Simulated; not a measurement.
# Si4Ru4Er4, a composed functional: a self-consistent calculation at fixed positions

Program: an electronic-structure code (development build), plane waves with its own PAW datasets. The cell is a known structure type with other elements put in, then strained and with its atoms displaced. It was generated, and needn't be a real material.

## Input

Lengths are in Å, energies in eV and positions fractional. Keys for the starting density, mixing and convergence are left out.

```yaml
crystal:
  lattice:
    - [6.775469, -0.002785, 0.002521]
    - [-0.00172, 4.176833, 0.003659]
    - [0.002787, 0.006549, 7.473317]
  atoms:
    - { symbol: Si, position: [0.261365, 0.261404, 0.365299] }
    - { symbol: Si, position: [0.256348, 0.72643, 0.887862] }
    - { symbol: Si, position: [0.774009, 0.246389, 0.123858] }
    - { symbol: Si, position: [0.752117, 0.749044, 0.628487] }
    - { symbol: Ru, position: [0.157088, 0.259541, 0.07397] }
    - { symbol: Ru, position: [0.359255, 0.775449, 0.582246] }
    - { symbol: Ru, position: [0.648822, 0.253635, 0.443531] }
    - { symbol: Ru, position: [0.855541, 0.758725, 0.932063] }
    - { symbol: Er, position: [0.013356, 0.256895, 0.686527] }
    - { symbol: Er, position: [0.490636, 0.771705, 0.196825] }
    - { symbol: Er, position: [0.507743, 0.250016, 0.806961] }
    - { symbol: Er, position: [0.99651, 0.735204, 0.300959] }
kpoints:
  mp_grid: { grid: [3, 4, 3], shift: [0.5, 0.0, 0.5] }
magnetization:
  spin_polarized: false
scf:
  occupations: { method: fermi_dirac }
  lower_state_search: "off"
hamiltonian:
  pseudopotentials: { kind: paw }
  xc: { exchange: { rpbe: 0.13, pbe: 0.87 }, correlation: lyp }
basis:
  ecutwfc: 420
```

## Result

- Free energy: -74372.3002 eV per cell, -6197.6917 eV per atom (its zero depends on the PAW datasets)
- Energy extrapolated to zero smearing: -74371.2221 eV per cell
- Valence electrons: 168
- k-points at the start of the run: 19
- Spin: not polarised

Electrons near each atom are the smooth valence density's integral over a sphere (radii in Å: Si 1.40, Ru 1.40, Er 1.40). The spheres may overlap, only waves up to 11 Å⁻¹ are summed, and the values aren't ionic charges.

| Atom | Electrons |
|---|---|
| Si 1 | 3.71 |
| Si 2 | 3.69 |
| Si 3 | 3.58 |
| Si 4 | 3.68 |
| Ru 5 | 15.35 |
| Ru 6 | 15.22 |
| Ru 7 | 15.20 |
| Ru 8 | 15.24 |
| Er 9 | 20.17 |
| Er 10 | 20.18 |
| Er 11 | 20.24 |
| Er 12 | 20.22 |

Long-wave Fourier components of the smooth valence density, as its integral over the cell times exp(-iG·r), in electrons:

| h k l | d, Å | Re | Im |
|---|---|---|---|
| 0 0 1 | 7.473 | -0.15 | 0.66 |
| 1 0 0 | 6.776 | -0.73 | -1.69 |
| 1 0 1 | 5.021 | 2.45 | -3.21 |
| 1 0 -1 | 5.018 | 4.29 | 0.67 |
| 0 1 0 | 4.177 | 1.15 | -0.38 |
| 0 0 2 | 3.737 | -21.2 | -4.34 |
| 0 1 1 | 3.649 | 36.8 | 2.05 |
| 0 1 -1 | 3.643 | -36.7 | 1.80 |
| 1 -1 0 | 3.557 | -4.74 | -0.57 |
| 1 1 0 | 3.554 | -5.92 | 0.12 |
| 2 0 0 | 3.388 | 44.1 | 0.09 |
| 1 0 2 | 3.273 | -22.1 | 2.30 |
| 1 0 -2 | 3.271 | 22.5 | 4.02 |
| 1 -1 -1 | 3.213 | 25.2 | -1.53 |

This state isn't known to be the ground state.
